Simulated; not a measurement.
# Bi2Ca6, a composed functional: a self-consistent calculation at fixed positions

Program: an electronic-structure code (development build), plane waves with its own PAW datasets. The cell is a known structure type with other elements put in, at an estimated volume. It was generated, and needn't be a real material.

## Input

Lengths are in Å, energies in eV and positions fractional. Keys for the starting density, mixing and convergence are left out.

```yaml
crystal:
  lattice:
    - [2.80816, 4.863871, 0.0]
    - [-2.80816, 4.863871, 0.0]
    - [0.0, 0.0, 9.939014]
  atoms:
    - { symbol: Bi, position: [0.3333, 0.3334, 0.25] }
    - { symbol: Bi, position: [0.6666, 0.6667, 0.75] }
    - { symbol: Ca, position: [0.0, 0.0, 0.25] }
    - { symbol: Ca, position: [0.0, 0.0, 0.75] }
    - { symbol: Ca, position: [0.3333, 0.3334, 0.583] }
    - { symbol: Ca, position: [0.6666, 0.6667, 0.083] }
    - { symbol: Ca, position: [0.3333, 0.3334, 0.917] }
    - { symbol: Ca, position: [0.6667, 0.6667, 0.417] }
kpoints:
  mp_grid: { grid: [4, 4, 2], shift: [0.0, 0.0, 0.5] }
magnetization:
  spin_polarized: false
scf:
  occupations: { method: methfessel_paxton, width: 0.1449 }
  lower_state_search: "off"
hamiltonian:
  pseudopotentials: { kind: paw }
  xc: { exchange: r2scan, correlation: pbe }
basis:
  ecutwfc: 500
```

## Result

- Free energy: -35751.6276 eV per cell, -4468.9534 eV per atom (its zero depends on the PAW datasets)
- Energy extrapolated to zero smearing: -35751.6258 eV per cell
- Valence electrons: 90
- k-points at the start of the run: 16
- Spin: not polarised

Electrons near each atom are the smooth valence density's integral over a sphere (radii in Å: Bi 1.40, Ca 1.40). The spheres may overlap, only waves up to 11 Å⁻¹ are summed, and the values aren't ionic charges.

| Atom | Electrons |
|---|---|
| Bi 1 | 12.95 |
| Bi 2 | 12.95 |
| Ca 3 | 8.38 |
| Ca 4 | 8.38 |
| Ca 5 | 8.38 |
| Ca 6 | 8.38 |
| Ca 7 | 8.38 |
| Ca 8 | 8.38 |

Long-wave Fourier components of the smooth valence density, as its integral over the cell times exp(-iG·r), in electrons:

| h k l | d, Å | Re | Im |
|---|---|---|---|
| 0 0 2 | 4.970 | -23.0 | 0.00 |
| 1 0 0 | 4.864 | -11.3 | -0.01 |
| 0 1 0 | 4.864 | -11.3 | 0.01 |
| 1 1 0 | 4.864 | -11.3 | 0.00 |
| 0 1 1 | 4.369 | -6.56 | 0.00 |
| 0 1 -1 | 4.369 | 6.56 | 0.00 |
| 1 0 1 | 4.369 | -6.57 | -0.01 |
| 1 0 -1 | 4.369 | 6.56 | 0.00 |
| 1 1 1 | 4.369 | 6.57 | 0.00 |
| 1 1 -1 | 4.369 | -6.56 | 0.00 |
| 1 0 2 | 3.476 | -9.17 | 0.00 |
| 1 0 -2 | 3.476 | -9.16 | 0.00 |
| 0 1 2 | 3.476 | -9.17 | 0.00 |
| 0 1 -2 | 3.476 | -9.17 | 0.00 |

This state isn't known to be the ground state.
